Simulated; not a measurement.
# Fe6Al4B6, a composed functional: a self-consistent calculation at fixed positions

Program: an electronic-structure code (development build), plane waves with its own PAW datasets. The cell is a crystal's, with a point defect. It was generated, and needn't be a real material.

## Input

Lengths are in Å, energies in eV and positions fractional. Keys for the starting density, mixing and convergence are left out.

```yaml
crystal:
  lattice:
    - [4.249098, -0.007253, -0.000147]
    - [-1.135852, 5.657555, 0.009537]
    - [-1.876693, -1.733173, 6.364034]
  atoms:
    - { symbol: Fe, position: [0.025965, 0.29056, 0.394842] }
    - { symbol: Fe, position: [0.967282, 0.664533, 0.579196] }
    - { symbol: Fe, position: [0.136168, 0.317794, 0.068573] }
    - { symbol: Fe, position: [0.872721, 0.680269, 0.958827] }
    - { symbol: Fe, position: [0.347655, 0.022018, 0.250659] }
    - { symbol: Fe, position: [0.646052, 0.986308, 0.788616] }
    - { symbol: Al, position: [0.058295, 0.634924, 0.264985] }
    - { symbol: Al, position: [0.901847, 0.342734, 0.720775] }
    - { symbol: Al, position: [0.40126, 0.671814, 0.040045] }
    - { symbol: B, position: [0.590298, 0.328795, 0.949441] }
    - { symbol: B, position: [0.27918, 0.065844, 0.544208] }
    - { symbol: B, position: [0.70275, 0.962871, 0.468892] }
    - { symbol: Al, position: [0.560625, 0.416152, 0.371062] }
    - { symbol: B, position: [0.46024, 0.577727, 0.6625] }
    - { symbol: B, position: [0.798531, 0.006702, 0.119681] }
    - { symbol: B, position: [0.183758, 0.992169, 0.909669] }
kpoints:
  mp_grid: { grid: [5, 4, 3], shift: [0.0, 0.0, 0.0] }
magnetization:
  spin_polarized: false
scf:
  occupations: { method: methfessel_paxton, width: 0.017 }
  lower_state_search: "off"
hamiltonian:
  pseudopotentials: { kind: paw }
  xc: { exchange: r2scan, correlation: pbe }
basis:
  ecutwfc: 500
```

## Result

- Free energy: -30005.5231 eV per cell, -1875.3452 eV per atom (its zero depends on the PAW datasets)
- Energy extrapolated to zero smearing: -30005.5231 eV per cell
- Valence electrons: 126
- k-points at the start of the run: 31
- Spin: not polarised

Electrons near each atom are the smooth valence density's integral over a sphere (radii in Å: Fe 1.40, Al 1.40, B 1.15). The spheres may overlap, only waves up to 11 Å⁻¹ are summed, and the values aren't ionic charges.

| Atom | Electrons |
|---|---|
| Fe 1 | 16.81 |
| Fe 2 | 16.51 |
| Fe 3 | 16.93 |
| Fe 4 | 17.02 |
| Fe 5 | 16.86 |
| Fe 6 | 16.45 |
| Al 7 | 3.29 |
| Al 8 | 2.92 |
| Al 9 | 3.31 |
| B 10 | 2.76 |
| B 11 | 2.74 |
| B 12 | 2.77 |
| Al 13 | 3.74 |
| B 14 | 2.78 |
| B 15 | 2.96 |
| B 16 | 2.82 |

Long-wave Fourier components of the smooth valence density, as its integral over the cell times exp(-iG·r), in electrons:

| h k l | d, Å | Re | Im |
|---|---|---|---|
| 0 0 1 | 6.367 | 6.71 | -4.27 |
| 0 1 0 | 5.459 | 6.59 | -3.13 |
| 0 1 -1 | 4.813 | 24.6 | 2.62 |
| 1 0 -1 | 3.976 | 22.2 | 6.29 |
| 1 0 0 | 3.940 | 25.0 | 0.32 |
| 1 -1 0 | 3.695 | -7.05 | -0.68 |
| 0 1 1 | 3.694 | -20.9 | -0.68 |
| 1 -1 -1 | 3.388 | 10.4 | 3.42 |
| 0 0 2 | 3.183 | 8.31 | 3.51 |
| 0 1 -2 | 3.129 | -37.0 | -4.21 |
| 1 1 -1 | 3.064 | 17.3 | 1.62 |
| 1 -1 1 | 3.034 | 11.7 | -1.17 |
| 1 0 -2 | 2.995 | 42.7 | 7.03 |
| 1 0 1 | 2.950 | -29.5 | -1.92 |

This state isn't known to be the ground state.
